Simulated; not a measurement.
# Sb2Be2Na2InTe, a composed functional: a self-consistent calculation at fixed positions

Program: an electronic-structure code (development build), plane waves with its own PAW datasets. The cell is a stack of two films. It was generated, and needn't be a real material.

## Input

Lengths are in Å, energies in eV and positions fractional. Keys for the starting density, mixing and convergence are left out.

```yaml
crystal:
  lattice:
    - [4.241653, -0.000846, 0.002963]
    - [-2.121559, 3.686313, -0.005547]
    - [0.009152, -0.014496, 13.093688]
  atoms:
    - { symbol: Sb, position: [0.584781, 0.100149, 0.25827] }
    - { symbol: Sb, position: [0.924159, 0.785516, 0.58315] }
    - { symbol: Be, position: [0.604419, 0.152699, 0.580453] }
    - { symbol: Be, position: [0.930061, 0.789677, 0.259986] }
    - { symbol: Na, position: [0.192565, 0.372947, 0.067878] }
    - { symbol: Na, position: [0.312273, 0.467913, 0.432262] }
    - { symbol: In, position: [0.577613, 0.238574, 0.898887] }
    - { symbol: Te, position: [0.220787, 0.609207, 0.761919] }
kpoints:
  mp_grid: { grid: [5, 5, 2], shift: [0.0, 0.0, 0.0] }
magnetization:
  spin_polarized: false
scf:
  occupations: { method: fermi_dirac }
  lower_state_search: "off"
hamiltonian:
  pseudopotentials: { kind: paw }
  xc: { exchange: pbe, correlation: none }
basis:
  ecutwfc: 420
```

## Result

- Free energy: -28378.8015 eV per cell, -3547.3502 eV per atom (its zero depends on the PAW datasets)
- Energy extrapolated to zero smearing: -28378.7626 eV per cell
- Valence electrons: 81
- k-points at the start of the run: 26
- Spin: not polarised

Electrons near each atom are the smooth valence density's integral over a sphere (radii in Å: Sb 1.40, Be 1.31, Na 1.40, In 1.40, Te 1.40). The spheres may overlap, only waves up to 11 Å⁻¹ are summed, and the values aren't ionic charges.

| Atom | Electrons |
|---|---|
| Sb 1 | 13.27 |
| Sb 2 | 13.29 |
| Be 3 | 1.77 |
| Be 4 | 1.75 |
| Na 5 | 8.22 |
| Na 6 | 8.28 |
| In 7 | 11.41 |
| Te 8 | 14.12 |

Long-wave Fourier components of the smooth valence density, as its integral over the cell times exp(-iG·r), in electrons:

| h k l | d, Å | Re | Im |
|---|---|---|---|
| 0 0 1 | 13.094 | -3.83 | 7.40 |
| 0 0 2 | 6.547 | -7.00 | 1.84 |
| 0 0 3 | 4.365 | -4.10 | 7.91 |
| 0 1 0 | 3.686 | -8.44 | -4.33 |
| 1 -1 0 | 3.677 | -10.0 | 2.12 |
| 1 0 0 | 3.676 | -5.72 | -9.01 |
| 0 1 -1 | 3.550 | 13.1 | -7.42 |
| 0 1 1 | 3.546 | -15.3 | -27.6 |
| 1 -1 1 | 3.542 | -4.83 | 0.90 |
| 1 0 1 | 3.539 | -2.47 | 7.41 |
| 1 0 -1 | 3.539 | -13.8 | -12.0 |
| 1 -1 -1 | 3.538 | -14.5 | 3.30 |
| 0 0 4 | 3.273 | 6.31 | -9.48 |
| 0 1 -2 | 3.215 | -18.2 | -0.20 |

This state isn't known to be the ground state.
